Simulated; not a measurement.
# Re2Br12K4Li, PBEsol: a self-consistent calculation at fixed positions

Program: an electronic-structure code (development build), plane waves with its own PAW datasets. The cell is a crystal's, with a point defect. It was generated, and needn't be a real material.

## Input

Lengths are in Å, energies in eV and positions fractional. Keys for the starting density, mixing and convergence are left out.

```yaml
crystal:
  lattice:
    - [-5.091731, 0.019202, 5.058034]
    - [5.115062, -0.021301, 5.081365]
    - [-0.040503, 10.206276, -0.002099]
  atoms:
    - { symbol: Re, position: [0.984442, 0.989217, 0.993823] }
    - { symbol: Re, position: [0.516391, 0.509976, 0.521853] }
    - { symbol: Br, position: [0.251921, 0.720499, 0.486933] }
    - { symbol: Br, position: [0.761671, 0.233798, 0.995763] }
    - { symbol: Br, position: [0.00454, 0.009936, 0.22369] }
    - { symbol: Br, position: [0.498796, 0.495128, 0.72685] }
    - { symbol: Br, position: [0.236991, 0.764996, 0.008791] }
    - { symbol: Br, position: [0.724637, 0.233067, 0.501787] }
    - { symbol: Br, position: [0.004737, 0.003815, 0.75222] }
    - { symbol: Br, position: [0.506658, 0.487613, 0.263834] }
    - { symbol: Br, position: [0.224103, 0.240112, 0.007628] }
    - { symbol: Br, position: [0.734901, 0.755233, 0.50869] }
    - { symbol: Br, position: [0.249323, 0.280896, 0.494604] }
    - { symbol: Br, position: [0.765622, 0.771747, 0.007696] }
    - { symbol: K, position: [0.026881, 0.512743, 0.253439] }
    - { symbol: K, position: [0.53011, 0.994884, 0.744443] }
    - { symbol: K, position: [0.992453, 0.524642, 0.749336] }
    - { symbol: K, position: [0.50252, 0.011595, 0.247146] }
    - { symbol: Li, position: [0.446325, 0.41927, 0.975739] }
kpoints:
  mp_grid: { grid: [3, 3, 2], shift: [0.0, 0.5, 0.5] }
magnetization:
  spin_polarized: false
scf:
  occupations: { method: fermi_dirac }
  lower_state_search: "off"
hamiltonian:
  pseudopotentials: { kind: paw }
  xc: pbesol
total_charge: -1
basis:
  ecutwfc: 420
```

## Result

- Free energy: -60588.1947 eV per cell, -3188.8524 eV per atom (its zero depends on the PAW datasets)
- Energy extrapolated to zero smearing: -60587.9668 eV per cell
- Valence electrons: 154
- k-points at the start of the run: 9
- Spin: not polarised

Electrons near each atom are the smooth valence density's integral over a sphere (radii in Å: Re 1.40, Br 1.40, K 1.40, Li 1.40). The spheres may overlap, only waves up to 11 Å⁻¹ are summed, and the values aren't ionic charges.

| Atom | Electrons |
|---|---|
| Re 1 | 14.19 |
| Re 2 | 14.16 |
| Br 3 | 6.18 |
| Br 4 | 6.26 |
| Br 5 | 6.27 |
| Br 6 | 6.62 |
| Br 7 | 6.21 |
| Br 8 | 6.15 |
| Br 9 | 6.16 |
| Br 10 | 6.14 |
| Br 11 | 6.29 |
| Br 12 | 6.24 |
| Br 13 | 6.16 |
| Br 14 | 6.40 |
| K 15 | 7.81 |
| K 16 | 7.81 |
| K 17 | 7.80 |
| K 18 | 7.80 |
| Li 19 | 3.00 |

Long-wave Fourier components of the smooth valence density, as its integral over the cell times exp(-iG·r), in electrons:

| h k l | d, Å | Re | Im |
|---|---|---|---|
| 0 0 1 | 10.206 | 2.07 | 1.73 |
| 0 1 0 | 7.210 | -1.14 | 0.76 |
| 1 0 0 | 7.177 | -1.40 | 2.19 |
| 0 1 -1 | 5.905 | 30.1 | 0.04 |
| 1 0 1 | 5.885 | 24.5 | -1.99 |
| 0 1 1 | 5.872 | 27.5 | -2.32 |
| 1 0 -1 | 5.856 | 32.8 | 0.50 |
| 1 -1 0 | 5.103 | 19.2 | 2.37 |
| 0 0 2 | 5.103 | 18.8 | -5.02 |
| 1 1 0 | 5.070 | 18.2 | 8.64 |
| 1 -1 1 | 4.579 | 2.39 | 1.59 |
| 1 -1 -1 | 4.550 | 2.48 | -3.85 |
| 1 1 -1 | 4.541 | 1.66 | 0.72 |
| 1 1 1 | 4.540 | 2.30 | 4.60 |

This state isn't known to be the ground state.
